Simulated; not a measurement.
# SrGa4, PBEsol: a self-consistent calculation at fixed positions

Program: an electronic-structure code (development build), plane waves with its own PAW datasets. The cell is a known structure type with other elements put in, at an estimated volume, with no exact symmetry. It was generated, and needn't be a real material.

## Input

Lengths are in Å, energies in eV and positions fractional. Keys for the starting density, mixing and convergence are left out.

```yaml
crystal:
  lattice:
    - [-0.06254613, 4.44175955, -0.07274711]
    - [4.58489406, -0.06254613, 0.03982768]
    - [2.21295908, 2.27767289, -5.38778673]
  atoms:
    - { symbol: Sr, position: [0.970145, 0.942051, 0.017398] }
    - { symbol: Ga, position: [0.343665, 0.374865, 0.251921] }
    - { symbol: Ga, position: [0.630313, 0.657457, 0.762762] }
    - { symbol: Ga, position: [0.752111, 0.260563, 0.476896] }
    - { symbol: Ga, position: [0.280011, 0.757017, 0.482698] }
kpoints:
  mp_grid: { grid: [5, 4, 4], shift: [0.5, 0.5, 0.0] }
magnetization:
  spin_polarized: false
scf:
  occupations: { method: fermi_dirac }
  lower_state_search: "off"
hamiltonian:
  pseudopotentials: { kind: paw }
  xc: pbesol
basis:
  ecutwfc: 420
```

## Result

- Free energy: -18466.8244 eV per cell, -3693.3649 eV per atom (its zero depends on the PAW datasets)
- Energy extrapolated to zero smearing: -18466.8015 eV per cell
- Valence electrons: 62
- k-points at the start of the run: 40
- Spin: not polarised

Electrons near each atom are the smooth valence density's integral over a sphere (radii in Å: Sr 1.40, Ga 1.40). The spheres may overlap, only waves up to 11 Å⁻¹ are summed, and the values aren't ionic charges.

| Atom | Electrons |
|---|---|
| Sr 1 | 8.06 |
| Ga 2 | 12.19 |
| Ga 3 | 12.03 |
| Ga 4 | 12.06 |
| Ga 5 | 12.04 |

Long-wave Fourier components of the smooth valence density, as its integral over the cell times exp(-iG·r), in electrons:

| h k l | d, Å | Re | Im |
|---|---|---|---|
| 0 0 1 | 5.369 | -14.4 | -3.72 |
| 0 1 0 | 4.241 | -7.63 | 3.70 |
| 0 1 1 | 4.189 | -10.7 | 4.09 |
| 1 0 1 | 4.150 | -8.51 | -0.06 |
| 1 0 0 | 4.056 | -8.74 | 0.29 |
| 1 -1 0 | 3.233 | 4.66 | 3.44 |
| 1 1 1 | 3.146 | 3.74 | 1.43 |
| 0 1 -1 | 2.844 | 17.6 | 1.12 |
| 1 0 2 | 2.831 | 12.1 | -0.56 |
| 1 -1 1 | 2.814 | 22.2 | 0.31 |
| 0 1 2 | 2.798 | 14.5 | -1.25 |
| 1 0 -1 | 2.743 | 18.1 | 2.59 |
| 1 1 2 | 2.728 | 25.7 | 2.41 |
| 1 -1 -1 | 2.727 | 21.3 | -3.12 |

This state isn't known to be the ground state.
